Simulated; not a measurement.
# ThPb, r2SCAN: a self-consistent calculation at fixed positions

Program: an electronic-structure code (development build), plane waves with its own PAW datasets. The cell matches entry 2310170 of the Crystallography Open Database, at 1.009 times its volume per atom.

## Input

Lengths are in Å, energies in eV and positions fractional. Keys for the starting density, mixing and convergence are left out.

```yaml
crystal:
  lattice:
    - [4.558383, 0.0, 0.0]
    - [0.0, 4.558383, 0.0]
    - [0.0, 0.0, 5.660619]
  atoms:
    - { symbol: Th, position: [0.5, 0.5, 0.5] }
    - { symbol: Pb, position: [0.0, 0.0, 0.0] }
kpoints:
  mp_grid: { grid: [4, 4, 3], shift: [0.5, 0.5, 0.0] }
magnetization:
  spin_polarized: false
scf:
  occupations: { method: fermi_dirac }
  lower_state_search: "off"
hamiltonian:
  pseudopotentials: { kind: paw }
  xc: r2scan
basis:
  ecutwfc: 500
```

## Result

- Free energy: -25162.5755 eV per cell, -12581.2878 eV per atom (its zero depends on the PAW datasets)
- Energy extrapolated to zero smearing: -25162.5032 eV per cell
- Valence electrons: 26
- k-points at the start of the run: 6
- Spin: not polarised

Electrons near each atom are the smooth valence density's integral over a sphere (radii in Å: Th 1.40, Pb 1.40). The spheres may overlap, only waves up to 11 Å⁻¹ are summed, and the values aren't ionic charges.

| Atom | Electrons |
|---|---|
| Th 1 | 8.25 |
| Pb 2 | 11.84 |

Long-wave Fourier components of the smooth valence density, as its integral over the cell times exp(-iG·r), in electrons:

| h k l | d, Å | Re | Im |
|---|---|---|---|
| 0 0 1 | 5.661 | 3.24 | 0.00 |
| 0 1 0 | 4.558 | 3.70 | 0.00 |
| 1 0 0 | 4.558 | 3.70 | 0.00 |
| 0 1 1 | 3.550 | 13.6 | 0.00 |
| 0 1 -1 | 3.550 | 13.6 | 0.00 |
| 1 0 1 | 3.550 | 13.6 | 0.00 |
| 1 0 -1 | 3.550 | 13.6 | 0.00 |
| 1 1 0 | 3.223 | 12.0 | 0.00 |
| 1 -1 0 | 3.223 | 12.0 | 0.00 |
| 0 0 2 | 2.830 | 10.3 | 0.00 |
| 1 1 1 | 2.801 | 3.68 | 0.00 |
| 1 1 -1 | 2.801 | 3.68 | 0.00 |
| 1 -1 1 | 2.801 | 3.68 | 0.00 |
| 1 -1 -1 | 2.801 | 3.68 | 0.00 |

This state isn't known to be the ground state.
